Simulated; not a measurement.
# B4Er2, PBE: a self-consistent calculation at fixed positions

Program: an electronic-structure code (development build), plane waves with its own PAW datasets. The cell matches entry 1510664 of the Crystallography Open Database, at 1.009 times its volume per atom.

## Input

Lengths are in Å, energies in eV and positions fractional. Keys for the starting density, mixing and convergence are left out.

```yaml
crystal:
  lattice:
    - [3.27080736, 0.0, 0.0]
    - [-1.63540368, 2.83260002, 0.0]
    - [0.0, 0.0, 7.58096293]
  atoms:
    - { symbol: B, position: [0.3333, 0.6667, 0.25] }
    - { symbol: B, position: [0.3333, 0.6667, 0.75] }
    - { symbol: B, position: [0.6666, 0.3333, 0.25] }
    - { symbol: B, position: [0.6666, 0.3333, 0.75] }
    - { symbol: Er, position: [0.0, 0.0, 0.0] }
    - { symbol: Er, position: [0.0, 0.0, 0.5] }
kpoints:
  mp_grid: { grid: [6, 6, 3], shift: [0.0, 0.0, 0.5] }
magnetization:
  spin_polarized: true
scf:
  occupations: { method: gaussian, width: 0.0163 }
hamiltonian:
  pseudopotentials: { kind: paw }
  xc: pbe
basis:
  ecutwfc: 420
```

## Result

- Free energy: -24800.9800 eV per cell, -4133.4967 eV per atom (its zero depends on the PAW datasets)
- Energy extrapolated to zero smearing: -24800.9794 eV per cell
- Valence electrons: 56
- k-points at the start of the run: 56 (the crystal's symmetry wasn't imposed)
- Spin: collinear
- Total spin moment of the cell: about 5.6 μB

Electrons near each atom are the smooth valence density's integral over a sphere (radii in Å: B 1.15, Er 1.40). The spheres may overlap, only waves up to 11 Å⁻¹ are summed, and the values aren't ionic charges. The spin moments are the program's own, from other spheres that don't overlap.

| Atom | Electrons | Spin moment, μB |
|---|---|---|
| B 1 | 2.99 | 0.01 |
| B 2 | 2.99 | 0.00 |
| B 3 | 2.99 | 0.00 |
| B 4 | 2.99 | 0.01 |
| Er 5 | 20.16 | 2.79 |
| Er 6 | 20.16 | 2.79 |

Long-wave Fourier components of the smooth valence density, as its integral over the cell times exp(-iG·r), in electrons:

| h k l | d, Å | Re | Im |
|---|---|---|---|
| 0 0 2 | 3.791 | 25.5 | 0.00 |
| 1 0 0 | 2.833 | 25.1 | 0.00 |
| 1 -1 0 | 2.833 | 25.1 | 0.00 |
| 0 1 0 | 2.833 | 25.1 | 0.00 |
| 1 0 2 | 2.269 | 24.7 | 0.00 |
| 1 0 -2 | 2.269 | 24.7 | 0.00 |
| 1 -1 2 | 2.269 | 24.7 | 0.00 |
| 1 -1 -2 | 2.269 | 24.7 | 0.00 |
| 0 1 2 | 2.269 | 24.7 | 0.00 |
| 0 1 -2 | 2.269 | 24.7 | 0.00 |
| 0 0 4 | 1.895 | 20.2 | 0.00 |
| 2 -1 0 | 1.635 | 15.7 | 0.00 |
| 1 1 0 | 1.635 | 15.7 | 0.00 |
| 1 -2 0 | 1.635 | 15.7 | 0.00 |

This state isn't known to be the ground state. An open f shell has many self-consistent states, and a run often ends in a higher one.
